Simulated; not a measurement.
# Y2As2O8, PBE: a self-consistent calculation at fixed positions

Program: an electronic-structure code (development build), plane waves with its own PAW datasets. The cell is disordered. It was generated, and needn't be a real material.

## Input

Lengths are in Å, energies in eV and positions fractional. Keys for the starting density, mixing and convergence are left out.

```yaml
crystal:
  lattice:
    - [5.237186, -0.123155, -0.309906]
    - [-0.716297, 5.486672, -1.16915]
    - [0.581037, 0.401624, 5.498873]
  atoms:
    - { symbol: "Y", position: [0.880074, 0.1041, 0.822278] }
    - { symbol: "Y", position: [0.521328, 0.551728, 0.804512] }
    - { symbol: As, position: [0.053346, 0.477779, 0.498741] }
    - { symbol: As, position: [0.048761, 0.034825, 0.303391] }
    - { symbol: O, position: [0.378698, 0.218243, 0.093461] }
    - { symbol: O, position: [0.910397, 0.679263, 0.111353] }
    - { symbol: O, position: [0.630376, 0.98739, 0.327857] }
    - { symbol: O, position: [0.409742, 0.193125, 0.45614] }
    - { symbol: O, position: [0.281056, 0.921692, 0.930024] }
    - { symbol: O, position: [0.341251, 0.798751, 0.206297] }
    - { symbol: O, position: [0.804753, 0.743872, 0.452987] }
    - { symbol: O, position: [0.137228, 0.462933, 0.113862] }
kpoints:
  mp_grid: { grid: [4, 3, 4], shift: [0.0, 0.5, 0.5] }
magnetization:
  spin_polarized: false
scf:
  occupations: { method: fermi_dirac }
  lower_state_search: "off"
hamiltonian:
  pseudopotentials: { kind: paw }
  xc: pbe
basis:
  ecutwfc: 420
```

## Result

- Free energy: -21928.7840 eV per cell, -1827.3987 eV per atom (its zero depends on the PAW datasets)
- Energy extrapolated to zero smearing: -21928.6587 eV per cell
- Valence electrons: 100
- k-points at the start of the run: 24
- Spin: not polarised

Electrons near each atom are the smooth valence density's integral over a sphere (radii in Å: Y 1.40, As 1.40, O 0.95). The spheres may overlap, only waves up to 11 Å⁻¹ are summed, and the values aren't ionic charges.

| Atom | Electrons |
|---|---|
| Y 1 | 8.73 |
| Y 2 | 8.70 |
| As 3 | 13.97 |
| As 4 | 14.13 |
| O 5 | 5.40 |
| O 6 | 5.44 |
| O 7 | 5.38 |
| O 8 | 5.43 |
| O 9 | 5.42 |
| O 10 | 5.38 |
| O 11 | 5.48 |
| O 12 | 5.42 |

Long-wave Fourier components of the smooth valence density, as the integral over the cell of the density times exp(-iG·r), in electrons:

| h k l | d, Å | Re | Im |
|---|---|---|---|
| 0 1 0 | 5.544 | 5.39 | -0.13 |
| 0 0 1 | 5.481 | -4.68 | -17.9 |
| 1 0 0 | 5.197 | 15.9 | -10.1 |
| 0 1 -1 | 4.212 | 1.33 | 15.4 |
| 1 -1 0 | 4.069 | 4.69 | 2.12 |
| 1 0 1 | 3.818 | -17.9 | -14.6 |
| 1 0 -1 | 3.726 | -0.62 | 3.35 |
| 0 1 1 | 3.645 | 6.49 | -8.73 |
| 1 1 0 | 3.564 | -8.90 | 1.89 |
| 1 -1 1 | 3.481 | -3.65 | -4.06 |
| 1 1 -1 | 3.097 | 9.45 | -15.7 |
| 1 -1 -1 | 3.088 | 6.35 | -3.65 |
| 1 1 1 | 2.890 | 16.3 | 5.21 |
| 0 2 0 | 2.772 | 15.4 | -8.41 |

This state isn't known to be the ground state.
